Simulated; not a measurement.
# Si2Dy2Al3, PBE: a self-consistent calculation at fixed positions

Program: an electronic-structure code (development build), plane waves with its own PAW datasets. The cell matches entry 1526744 of the Crystallography Open Database, at 0.992 times its volume per atom.

## Input

Lengths are in Å, energies in eV and positions fractional. Keys for the starting density, mixing and convergence are left out.

```yaml
crystal:
  lattice:
    - [0.0, 4.01763, 0.0]
    - [5.058943, -2.008815, 0.0]
    - [1.256786, 0.0, -6.441604]
  atoms:
    - { symbol: Si, position: [0.0934, 0.1868, 0.3604] }
    - { symbol: Si, position: [0.9066, 0.8132, 0.6396] }
    - { symbol: Dy, position: [0.61948, 0.23896, 0.67799] }
    - { symbol: Dy, position: [0.38052, 0.76104, 0.32201] }
    - { symbol: Al, position: [0.0, 0.0, 0.0] }
    - { symbol: Al, position: [0.3055, 0.611, 0.8662] }
    - { symbol: Al, position: [0.6945, 0.389, 0.1338] }
kpoints:
  mp_grid: { grid: [5, 4, 3], shift: [0.5, 0.5, 0.5] }
magnetization:
  spin_polarized: false
scf:
  occupations: { method: fermi_dirac }
  lower_state_search: "off"
hamiltonian:
  pseudopotentials: { kind: paw }
  xc: pbe
basis:
  ecutwfc: 420
```

## Result

- Free energy: -24091.3107 eV per cell, -3441.6158 eV per atom (its zero depends on the PAW datasets)
- Energy extrapolated to zero smearing: -24090.5644 eV per cell
- Valence electrons: 57
- k-points at the start of the run: 30
- Spin: not polarised

Electrons near each atom are the smooth valence density's integral over a sphere (radii in Å: Si 1.40, Dy 1.40, Al 1.40). The spheres may overlap, only waves up to 11 Å⁻¹ are summed, and the values aren't ionic charges.

| Atom | Electrons |
|---|---|
| Si 1 | 3.55 |
| Si 2 | 3.55 |
| Dy 3 | 18.03 |
| Dy 4 | 18.03 |
| Al 5 | 2.08 |
| Al 6 | 2.13 |
| Al 7 | 2.13 |

Long-wave Fourier components of the smooth valence density, as its integral over the cell times exp(-iG·r), in electrons:

| h k l | d, Å | Re | Im |
|---|---|---|---|
| 0 0 1 | 6.442 | -14.5 | 0.00 |
| 0 1 0 | 4.965 | 3.38 | 0.00 |
| 0 1 1 | 4.357 | 21.6 | 0.00 |
| 1 0 0 | 3.724 | -17.9 | 0.00 |
| 1 -1 0 | 3.724 | -17.9 | 0.00 |
| 0 1 -1 | 3.612 | -24.1 | 0.00 |
| 1 0 1 | 3.329 | -9.30 | 0.00 |
| 1 -1 -1 | 3.329 | -9.30 | 0.00 |
| 0 0 2 | 3.221 | -16.4 | 0.00 |
| 1 0 -1 | 3.128 | 23.5 | 0.00 |
| 1 -1 1 | 3.128 | 23.5 | 0.00 |
| 0 1 2 | 2.975 | -19.0 | 0.00 |
| 1 1 0 | 2.555 | 14.2 | 0.00 |
| 1 -2 0 | 2.555 | 14.2 | 0.00 |

This state isn't known to be the ground state.
